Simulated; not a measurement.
# FeOs, a composed functional: a self-consistent calculation at fixed positions

Program: an electronic-structure code (development build), plane waves with its own PAW datasets. The cell is a known structure type with other elements put in, then strained and with its atoms displaced. It was generated, and needn't be a real material.

## Input

Lengths are in Å, energies in eV and positions fractional. Keys for the starting density, mixing and convergence are left out.

```yaml
crystal:
  lattice:
    - [2.670111, -0.003611, 0.000554]
    - [-0.003611, 2.662522, -0.000385]
    - [0.000554, -0.000385, 2.668056]
  atoms:
    - { symbol: Fe, position: [0.034735, 0.993363, 0.000988] }
    - { symbol: Os, position: [0.549736, 0.452004, 0.524776] }
kpoints:
  mp_grid: { grid: [5, 5, 5], shift: [0, 0, 0] }
magnetization:
  spin_polarized: false
scf:
  occupations: { method: cold, width: 0.019 }
hamiltonian:
  pseudopotentials: { kind: paw }
  xc:
    exchange: pbe
    correlation: pbe
    exx: { coeff: 0.218, omega: 0.321 }
basis:
  ecutwfc: 420
```

## Result

The hybrid ran on the mesh above. Its free energy and density were then corrected to a 7×7×7 mesh, by adding the change that a PBE run showed between the two meshes.

- Free energy: -15860.1359 eV per cell, -7930.0680 eV per atom (its zero depends on the PAW datasets)
- Valence electrons: 32
- k-points at the start of the run: 63
- Spin: not polarised

Electrons near each atom are the smooth valence density's integral over a sphere (radii in Å: Fe 1.40, Os 1.40). The spheres may overlap, only waves up to 11 Å⁻¹ are summed, and the values aren't ionic charges.

| Atom | Electrons |
|---|---|
| Fe 1 | 18.17 |
| Os 2 | 16.22 |

Long-wave Fourier components of the smooth valence density, as its integral over the cell times exp(-iG·r), in electrons:

| h k l | d, Å | Re | Im |
|---|---|---|---|
| 1 0 0 | 2.670 | 2.89 | 0.14 |
| 0 0 1 | 2.668 | 2.85 | 1.19 |
| 0 1 0 | 2.663 | 3.14 | -1.96 |
| 1 -1 0 | 1.888 | 11.4 | -4.63 |
| 1 0 1 | 1.888 | 11.7 | -3.79 |
| 1 0 -1 | 1.887 | 12.2 | -2.37 |
| 0 1 -1 | 1.885 | 11.9 | 2.36 |
| 0 1 1 | 1.884 | 12.3 | 0.93 |
| 1 1 0 | 1.883 | 12.3 | -1.44 |
| 1 -1 1 | 1.542 | 3.90 | 0.31 |
| 1 -1 -1 | 1.541 | 3.43 | -0.32 |
| 1 1 1 | 1.538 | 3.28 | -0.65 |
| 1 1 -1 | 1.538 | 3.29 | -1.42 |
| 2 0 0 | 1.335 | 5.78 | -3.04 |

This state isn't known to be the ground state.
